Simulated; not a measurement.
# Br3ZrCa, PBE: a self-consistent calculation at fixed positions

Program: an electronic-structure code (development build), plane waves with its own PAW datasets. The cell is a known structure type with other elements put in, then strained and with its atoms displaced. It was generated, and needn't be a real material.

## Input

Lengths are in Å, energies in eV and positions fractional. Keys for the starting density, mixing and convergence are left out.

```yaml
crystal:
  lattice:
    - [5.038857, 0.004324, -0.067731]
    - [0.004324, 5.028218, -0.043323]
    - [-0.067731, -0.043323, 5.08159]
  atoms:
    - { symbol: Br, position: [0.503034, 0.528084, 0.943126] }
    - { symbol: Br, position: [0.994048, 0.477127, 0.502658] }
    - { symbol: Br, position: [0.481485, 0.045716, 0.464731] }
    - { symbol: Zr, position: [0.468517, 0.511191, 0.455497] }
    - { symbol: Ca, position: [0.979151, 0.01827, 0.026936] }
kpoints:
  mp_grid: { grid: [4, 4, 4], shift: [0.0, 0.5, 0.5] }
magnetization:
  spin_polarized: false
scf:
  occupations: { method: cold, width: 0.0315 }
  lower_state_search: "off"
hamiltonian:
  pseudopotentials: { kind: paw }
  xc: pbe
basis:
  ecutwfc: 420
```

## Result

- Free energy: -14353.0140 eV per cell, -2870.6028 eV per atom (its zero depends on the PAW datasets)
- Energy extrapolated to zero smearing: -14353.0143 eV per cell
- Valence electrons: 43
- k-points at the start of the run: 32
- Spin: not polarised

Electrons near each atom are the smooth valence density's integral over a sphere (radii in Å: Br 1.40, Zr 1.40, Ca 1.40). The spheres may overlap, only waves up to 11 Å⁻¹ are summed, and the values aren't ionic charges.

| Atom | Electrons |
|---|---|
| Br 1 | 6.28 |
| Br 2 | 6.32 |
| Br 3 | 6.35 |
| Zr 4 | 10.59 |
| Ca 5 | 8.28 |

Long-wave Fourier components of the smooth valence density, as its integral over the cell times exp(-iG·r), in electrons:

| h k l | d, Å | Re | Im |
|---|---|---|---|
| 0 0 1 | 5.080 | -6.60 | -3.07 |
| 1 0 0 | 5.037 | -6.41 | -1.11 |
| 0 1 0 | 5.028 | -6.73 | -1.52 |
| 1 0 -1 | 3.626 | 9.76 | 2.11 |
| 0 1 -1 | 3.604 | 10.3 | 2.29 |
| 1 1 0 | 3.561 | 9.67 | 0.29 |
| 1 -1 0 | 3.556 | 9.49 | 2.94 |
| 0 1 1 | 3.543 | 9.28 | -0.21 |
| 1 0 1 | 3.530 | 8.80 | 2.94 |
| 1 1 -1 | 2.959 | 7.23 | -0.13 |
| 1 -1 -1 | 2.922 | 7.19 | 1.97 |
| 1 -1 1 | 2.904 | 7.59 | 0.00 |
| 1 1 1 | 2.874 | 7.89 | -2.12 |
| 0 0 2 | 2.540 | 13.8 | 3.00 |

This state isn't known to be the ground state.
